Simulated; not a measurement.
# Cu2Te4Ga2, PBE +U with spin-orbit coupling: a self-consistent calculation at fixed positions

Program: an electronic-structure code (development build), plane waves with its own PAW datasets. The cell is strained, with displaced atoms. It was generated, and needn't be a real material.

## Input

Lengths are in Å, energies in eV and positions fractional. Keys for the starting density, mixing and convergence are left out.

```yaml
crystal:
  lattice:
    - [0.033031, 6.268994, -0.204555]
    - [6.414094, 0.033031, -0.004188]
    - [3.227724, 3.354237, -5.767243]
  atoms:
    - { symbol: Cu, position: [0.026353, 0.996818, 0.02464], spin: 1, spin_axis: [0.4355, 0.45257, -0.77815] }
    - { symbol: Cu, position: [0.774458, 0.253043, 0.506774], spin: 1, spin_axis: [0.4355, 0.45257, -0.77815] }
    - { symbol: Te, position: [0.361231, 0.358299, 0.817703] }
    - { symbol: Te, position: [0.605972, 0.157508, 0.238983] }
    - { symbol: Te, position: [0.922887, 0.854896, 0.733616] }
    - { symbol: Te, position: [0.158339, 0.668791, 0.241994] }
    - { symbol: Ga, position: [0.527828, 0.457421, 0.99667] }
    - { symbol: Ga, position: [0.300906, 0.738177, 0.435488] }
kpoints:
  mp_grid: { grid: [4, 3, 3], shift: [0.5, 0.0, 0.0] }
magnetization:
  noncollinear: true
  spin_orbit: true
scf:
  occupations: { method: fermi_dirac, width: 0.0213 }
hamiltonian:
  pseudopotentials: { kind: paw_fr }
  xc: pbe
  hubbard:
    projectors: all-electron-ortho-atomic
    sites: [{ species: Cu, l: d, u_eff: 2.31 }]
basis:
  ecutwfc: 420
```

## Result

- Free energy: -48745.9070 eV per cell, -6093.2384 eV per atom (its zero depends on the PAW datasets)
- Energy extrapolated to zero smearing: -48745.9070 eV per cell
- Valence electrons: 128
- k-points at the start of the run: 36
- Spin: spinor wavefunctions, with every site's spin moment under 0.01 μB

Electrons near each atom are the smooth valence density's integral over a sphere (radii in Å: Cu 1.40, Te 1.40, Ga 1.40). The spheres may overlap, only waves up to 11 Å⁻¹ are summed, and the values aren't ionic charges.

| Atom | Electrons |
|---|---|
| Cu 1 | 18.50 |
| Cu 2 | 18.17 |
| Te 3 | 14.27 |
| Te 4 | 14.31 |
| Te 5 | 14.06 |
| Te 6 | 14.37 |
| Ga 7 | 12.47 |
| Ga 8 | 12.24 |

Eigenvalues of the Hubbard occupation matrices (spin and orbital together):

- Cu 1 3d: 0.98 0.98 0.99 0.99 0.99 0.99 0.99 0.99 0.99 0.99
- Cu 2 3d: 0.99 0.99 0.99 0.99 0.99 0.99 0.99 0.99 0.99 0.99

Long-wave Fourier components of the smooth valence density, as the integral over the cell of the density times exp(-iG·r), in electrons:

| h k l | d, Å | Re | Im |
|---|---|---|---|
| 0 0 1 | 5.653 | 6.50 | -7.34 |
| 1 0 1 | 5.641 | -4.13 | -7.21 |
| 0 1 1 | 5.581 | 7.95 | -4.16 |
| 0 1 0 | 5.577 | 5.87 | -8.06 |
| 1 0 0 | 5.323 | 5.10 | -1.33 |
| 1 1 1 | 4.502 | -1.09 | -3.51 |
| 1 -1 0 | 4.456 | -0.81 | -11.3 |
| 1 1 2 | 3.611 | 37.6 | -44.6 |
| 1 -1 1 | 3.584 | 51.7 | 28.8 |
| 1 1 0 | 3.439 | 55.1 | 34.0 |
| 1 -1 -1 | 3.420 | 47.7 | -52.1 |
| 1 0 2 | 3.331 | 17.1 | -2.68 |
| 0 1 2 | 3.251 | 1.40 | -25.6 |
| 0 1 -1 | 3.248 | -0.33 | 2.59 |

This state isn't known to be the ground state.
